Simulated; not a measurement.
# C8N16Hg8, r2SCAN: a self-consistent calculation at fixed positions

Program: an electronic-structure code (development build), plane waves with its own PAW datasets. The cell is a slab in vacuum. It was generated, and needn't be a real material.

## Input

Lengths are in Å, energies in eV and positions fractional. Keys for the starting density, mixing and convergence are left out.

```yaml
crystal:
  lattice:
    - [5.716966, 0.0, 0.0]
    - [-2.849125, 6.157953, 0.0]
    - [0.0, 0.0, 29.52580427]
  atoms:
    - { symbol: C, position: [0.413909, 0.244777, 0.28807208] }
    - { symbol: C, position: [0.391617, 0.280003, 0.52428168] }
    - { symbol: C, position: [0.553777, 0.294869, 0.40747524] }
    - { symbol: C, position: [0.54541, 0.344043, 0.65074917] }
    - { symbol: C, position: [0.560496, 0.810314, 0.47081035] }
    - { symbol: C, position: [0.516435, 0.841578, 0.71211623] }
    - { symbol: C, position: [0.417137, 0.757284, 0.35019462] }
    - { symbol: C, position: [0.407989, 0.793194, 0.59196745] }
    - { symbol: "N", position: [0.176483, 0.216532, 0.290173] }
    - { symbol: "N", position: [0.149977, 0.275727, 0.53330645] }
    - { symbol: "N", position: [0.837418, 0.324843, 0.40975232] }
    - { symbol: "N", position: [0.771747, 0.34587, 0.64961784] }
    - { symbol: "N", position: [0.768622, 0.820773, 0.46410214] }
    - { symbol: "N", position: [0.748216, 0.852332, 0.70361308] }
    - { symbol: "N", position: [0.179135, 0.731815, 0.34675889] }
    - { symbol: "N", position: [0.139375, 0.757295, 0.58835405] }
    - { symbol: "N", position: [0.630561, 0.28342, 0.28788378] }
    - { symbol: "N", position: [0.629275, 0.361228, 0.52512524] }
    - { symbol: "N", position: [0.32002, 0.226213, 0.40308434] }
    - { symbol: "N", position: [0.324183, 0.264374, 0.64680776] }
    - { symbol: "N", position: [0.322567, 0.739633, 0.47050056] }
    - { symbol: "N", position: [0.302486, 0.786858, 0.71029548] }
    - { symbol: "N", position: [0.644536, 0.815458, 0.3504391] }
    - { symbol: "N", position: [0.623618, 0.875931, 0.59069718] }
    - { symbol: Hg, position: [0.974835, 0.748229, 0.29099529] }
    - { symbol: Hg, position: [0.986805, 0.820243, 0.53591381] }
    - { symbol: Hg, position: [0.984895, 0.768735, 0.41146069] }
    - { symbol: Hg, position: [0.9645, 0.81586, 0.6492701] }
    - { symbol: Hg, position: [0.97997, 0.285588, 0.46678087] }
    - { symbol: Hg, position: [0.966863, 0.329536, 0.70992799] }
    - { symbol: Hg, position: [0.993027, 0.283002, 0.34459419] }
    - { symbol: Hg, position: [0.949016, 0.340355, 0.58511497] }
kpoints:
  mp_grid: { grid: [4, 3, 1], shift: [0.5, 0.5, 0.0] }
magnetization:
  spin_polarized: false
scf:
  occupations: { method: fermi_dirac }
  lower_state_search: "off"
hamiltonian:
  pseudopotentials: { kind: paw }
  xc: r2scan
efield:
  axis: 3
  dipole_correction: true
  amplitude: -0.179
basis:
  ecutwfc: 500
```

## Result

- Free energy: -118766.7445 eV per cell, -3711.4608 eV per atom (its zero depends on the PAW datasets)
- Energy extrapolated to zero smearing: -118766.6880 eV per cell
- Valence electrons: 272
- k-points at the start of the run: 6
- Spin: not polarised

Electrons near each atom are the smooth valence density's integral over a sphere (radii in Å: C 1.06, N 1.02, Hg 1.40). The spheres may overlap, only waves up to 11 Å⁻¹ are summed, and the values aren't ionic charges.

| Atom | Electrons |
|---|---|
| C 1 | 5.30 |
| C 2 | 4.71 |
| C 3 | 4.46 |
| C 4 | 5.32 |
| C 5 | 5.38 |
| C 6 | 5.34 |
| C 7 | 5.12 |
| C 8 | 5.02 |
| N 9 | 5.15 |
| N 10 | 5.08 |
| N 11 | 4.96 |
| N 12 | 5.25 |
| N 13 | 5.44 |
| N 14 | 5.07 |
| N 15 | 5.23 |
| N 16 | 5.13 |
| N 17 | 5.35 |
| N 18 | 5.17 |
| N 19 | 5.16 |
| N 20 | 5.35 |
| N 21 | 5.18 |
| N 22 | 5.43 |
| N 23 | 5.27 |
| N 24 | 5.43 |
| Hg 25 | 18.44 |
| Hg 26 | 18.65 |
| Hg 27 | 18.45 |
| Hg 28 | 18.52 |
| Hg 29 | 18.72 |
| Hg 30 | 18.42 |
| Hg 31 | 18.56 |
| Hg 32 | 18.56 |

Long-wave Fourier components of the smooth valence density, as the integral over the cell of the density times exp(-iG·r), in electrons:

| h k l | d, Å | Re | Im |
|---|---|---|---|
| 0 0 1 | 29.526 | -180 | -1.11 |
| 0 0 2 | 14.763 | 10.3 | -0.21 |
| 0 0 3 | 9.842 | 60.6 | 2.91 |
| 0 0 4 | 7.381 | -11.9 | -3.81 |
| 0 1 0 | 6.158 | -5.80 | 1.63 |
| 0 1 1 | 6.028 | 5.02 | -1.63 |
| 0 1 -1 | 6.028 | 1.01 | -1.39 |
| 0 0 5 | 5.905 | -34.6 | 1.75 |
| 0 1 2 | 5.683 | 3.46 | -0.65 |
| 0 1 -2 | 5.683 | -0.20 | 1.39 |
| 0 1 3 | 5.220 | -8.13 | 3.58 |
| 0 1 -3 | 5.220 | 2.92 | 0.94 |
| 1 0 0 | 5.189 | 102 | 16.3 |
| 1 -1 0 | 5.183 | -12.4 | -4.60 |

This state isn't known to be the ground state.
